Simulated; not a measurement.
# Ru4Be, r2SCAN: a self-consistent calculation at fixed positions

Program: an electronic-structure code (development build), plane waves with its own PAW datasets. The cell is a known structure type with other elements put in, then strained and with its atoms displaced. It was generated, and needn't be a real material.

## Input

Lengths are in Å, energies in eV and positions fractional. Keys for the starting density, mixing and convergence are left out.

```yaml
crystal:
  lattice:
    - [-0.022784, -0.037585, 3.415921]
    - [2.805803, -2.802631, 1.719895]
    - [2.869698, 2.843742, -1.756639]
  atoms:
    - { symbol: Ru, position: [0.41029, 0.811769, 0.598041] }
    - { symbol: Ru, position: [0.221502, 0.403094, 0.820214] }
    - { symbol: Ru, position: [0.611833, 0.20578, 0.429003] }
    - { symbol: Ru, position: [0.791261, 0.615482, 0.198644] }
    - { symbol: Be, position: [0.989161, 0.991603, 0.99726] }
kpoints:
  mp_grid: { grid: [6, 5, 5], shift: [0.5, 0.5, 0.0] }
magnetization:
  spin_polarized: false
scf:
  occupations: { method: fermi_dirac }
  lower_state_search: "off"
hamiltonian:
  pseudopotentials: { kind: paw }
  xc: r2scan
basis:
  ecutwfc: 500
```

## Result

- Free energy: -23653.6026 eV per cell, -4730.7205 eV per atom (its zero depends on the PAW datasets)
- Energy extrapolated to zero smearing: -23653.5350 eV per cell
- Valence electrons: 66
- k-points at the start of the run: 75
- Spin: not polarised

Electrons near each atom are the smooth valence density's integral over a sphere (radii in Å: Ru 1.40, Be 1.31). The spheres may overlap, only waves up to 11 Å⁻¹ are summed, and the values aren't ionic charges.

| Atom | Electrons |
|---|---|
| Ru 1 | 16.15 |
| Ru 2 | 16.08 |
| Ru 3 | 16.11 |
| Ru 4 | 16.05 |
| Be 5 | 2.70 |

Long-wave Fourier components of the smooth valence density, as its integral over the cell times exp(-iG·r), in electrons:

| h k l | d, Å | Re | Im |
|---|---|---|---|
| 0 0 1 | 4.018 | -10.5 | 1.25 |
| 0 1 0 | 3.960 | -9.78 | 0.72 |
| 1 1 -1 | 2.945 | -7.78 | 0.40 |
| 1 0 -1 | 2.943 | -7.56 | -0.15 |
| 1 1 0 | 2.909 | -8.42 | 0.83 |
| 1 0 0 | 2.889 | -10.4 | 0.94 |
| 0 1 1 | 2.837 | -8.12 | 1.40 |
| 0 1 -1 | 2.804 | -11.6 | 0.12 |
| 1 0 -2 | 2.063 | -8.46 | -0.64 |
| 1 1 -2 | 2.057 | 23.9 | 0.78 |
| 1 2 -1 | 2.030 | -6.07 | 0.59 |
| 1 -1 -1 | 2.028 | 23.5 | 1.74 |
| 1 2 0 | 2.025 | 23.2 | -3.90 |
| 1 1 1 | 2.021 | -7.41 | 1.07 |

This state isn't known to be the ground state.
